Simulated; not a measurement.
# S3Ti2Cu, a composed functional: a self-consistent calculation at fixed positions

Program: an electronic-structure code (development build), plane waves with its own PAW datasets. The cell is a known structure type with other elements put in, at an estimated volume. It was generated, and needn't be a real material.

## Input

Lengths are in Å, energies in eV and positions fractional. Keys for the starting density, mixing and convergence are left out.

```yaml
crystal:
  lattice:
    - [3.673685, 0.0, 0.0]
    - [0.0, 3.673685, 0.0]
    - [0.0, 0.0, 8.093474]
  atoms:
    - { symbol: S, position: [0.0, 0.5, 0.3835] }
    - { symbol: S, position: [0.5, 0.0, 0.6165] }
    - { symbol: Ti, position: [0.0, 0.5, 0.7315] }
    - { symbol: Ti, position: [0.5, 0.0, 0.2685] }
    - { symbol: S, position: [0.5, 0.5, 0.0] }
    - { symbol: Cu, position: [0.0, 0.0, 0.0] }
kpoints:
  mp_grid: { grid: [5, 5, 3], shift: [0.5, 0.5, 0.0] }
magnetization:
  spin_polarized: false
scf:
  occupations: { method: fermi_dirac }
  lower_state_search: "off"
hamiltonian:
  pseudopotentials: { kind: paw }
  xc:
    exchange: { pbe: { weight: 1.0, kappa: 1.073, mu: 0.1953 } }
    correlation: { pbe: { weight: 1.0, beta: 0.047 } }
basis:
  ecutwfc: 420
```

## Result

- Free energy: -14325.7908 eV per cell, -2387.6318 eV per atom (its zero depends on the PAW datasets)
- Energy extrapolated to zero smearing: -14325.7240 eV per cell
- Valence electrons: 61
- k-points at the start of the run: 12
- Spin: not polarised

Electrons near each atom are the smooth valence density's integral over a sphere (radii in Å: S 1.32, Ti 1.40, Cu 1.40). The spheres may overlap, only waves up to 11 Å⁻¹ are summed, and the values aren't ionic charges.

| Atom | Electrons |
|---|---|
| S 1 | 5.24 |
| S 2 | 5.24 |
| Ti 3 | 10.48 |
| Ti 4 | 10.48 |
| S 5 | 5.28 |
| Cu 6 | 18.41 |

Long-wave Fourier components of the smooth valence density, as its integral over the cell times exp(-iG·r), in electrons:

| h k l | d, Å | Re | Im |
|---|---|---|---|
| 0 0 1 | 8.094 | 13.0 | 0.00 |
| 0 0 2 | 4.047 | 3.77 | 0.00 |
| 0 1 0 | 3.674 | 12.4 | 0.00 |
| 1 0 0 | 3.674 | 12.4 | 0.00 |
| 0 1 1 | 3.345 | 12.2 | -11.3 |
| 0 1 -1 | 3.345 | 12.2 | 11.3 |
| 1 0 1 | 3.345 | 12.2 | 11.3 |
| 1 0 -1 | 3.345 | 12.2 | -11.3 |
| 0 1 2 | 2.720 | 11.7 | -1.24 |
| 0 1 -2 | 2.720 | 11.7 | 1.24 |
| 1 0 2 | 2.720 | 11.7 | 1.24 |
| 1 0 -2 | 2.720 | 11.7 | -1.24 |
| 0 0 3 | 2.698 | 22.8 | 0.00 |
| 1 1 0 | 2.598 | -1.15 | 0.00 |

This state isn't known to be the ground state.
